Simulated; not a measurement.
# Ho2Zr6Fe, a composed functional: a self-consistent calculation at fixed positions

Program: an electronic-structure code (development build), plane waves with its own PAW datasets. The cell is a known structure type with other elements put in, at an estimated volume. It was generated, and needn't be a real material.

## Input

Lengths are in Å, energies in eV and positions fractional. Keys for the starting density, mixing and convergence are left out.

```yaml
crystal:
  lattice:
    - [7.598875, 0.0, 0.0]
    - [-3.799438, 6.580823, 0.0]
    - [0.0, 0.0, 3.554801]
  atoms:
    - { symbol: Ho, position: [0.3333, 0.6667, 0.5] }
    - { symbol: Ho, position: [0.6667, 0.3333, 0.5] }
    - { symbol: Zr, position: [0.5961, 0.0, 0.0] }
    - { symbol: Zr, position: [0.4039, 0.4039, 0.0] }
    - { symbol: Zr, position: [0.0, 0.5961, 0.0] }
    - { symbol: Zr, position: [0.2428, 0.0, 0.5] }
    - { symbol: Zr, position: [0.7572, 0.7572, 0.5] }
    - { symbol: Zr, position: [0.0, 0.2428, 0.5] }
    - { symbol: Fe, position: [0.0, 0.0, 0.0] }
kpoints:
  mp_grid: { grid: [3, 3, 5], shift: [0.0, 0.0, 0.5] }
magnetization:
  spin_polarized: false
scf:
  occupations: { method: fermi_dirac, width: 0.079 }
  lower_state_search: "off"
hamiltonian:
  pseudopotentials: { kind: paw }
  xc: { exchange: { pbe: 0.18, rpbe: 0.82 }, correlation: pbesol }
basis:
  ecutwfc: 420
```

## Result

- Free energy: -52346.7107 eV per cell, -5816.3012 eV per atom (its zero depends on the PAW datasets)
- Energy extrapolated to zero smearing: -52346.3052 eV per cell
- Valence electrons: 130
- k-points at the start of the run: 12
- Spin: not polarised

Electrons near each atom are the smooth valence density's integral over a sphere (radii in Å: Ho 1.40, Zr 1.40, Fe 1.40). The spheres may overlap, only waves up to 11 Å⁻¹ are summed, and the values aren't ionic charges.

| Atom | Electrons |
|---|---|
| Ho 1 | 19.52 |
| Ho 2 | 19.52 |
| Zr 3 | 10.21 |
| Zr 4 | 10.21 |
| Zr 5 | 10.21 |
| Zr 6 | 10.28 |
| Zr 7 | 10.28 |
| Zr 8 | 10.28 |
| Fe 9 | 16.18 |

Long-wave Fourier components of the smooth valence density, as its integral over the cell times exp(-iG·r), in electrons:

| h k l | d, Å | Re | Im |
|---|---|---|---|
| 0 1 0 | 6.581 | 0.52 | 0.00 |
| 1 0 0 | 6.581 | 0.52 | 0.00 |
| 1 -1 0 | 6.581 | 0.50 | 0.00 |
| 1 1 0 | 3.799 | 27.7 | 1.23 |
| 2 -1 0 | 3.799 | 27.7 | -1.23 |
| 1 -2 0 | 3.799 | 27.7 | 1.23 |
| 0 0 1 | 3.555 | -17.7 | 0.00 |
| 0 2 0 | 3.290 | 2.38 | 0.00 |
| 2 0 0 | 3.290 | 2.38 | 0.00 |
| 2 -2 0 | 3.290 | 2.41 | 0.00 |
| 1 0 1 | 3.128 | 15.0 | 0.00 |
| 1 0 -1 | 3.128 | 15.0 | 0.00 |
| 0 1 1 | 3.128 | 15.0 | 0.00 |
| 0 1 -1 | 3.128 | 15.0 | 0.00 |

This state isn't known to be the ground state.
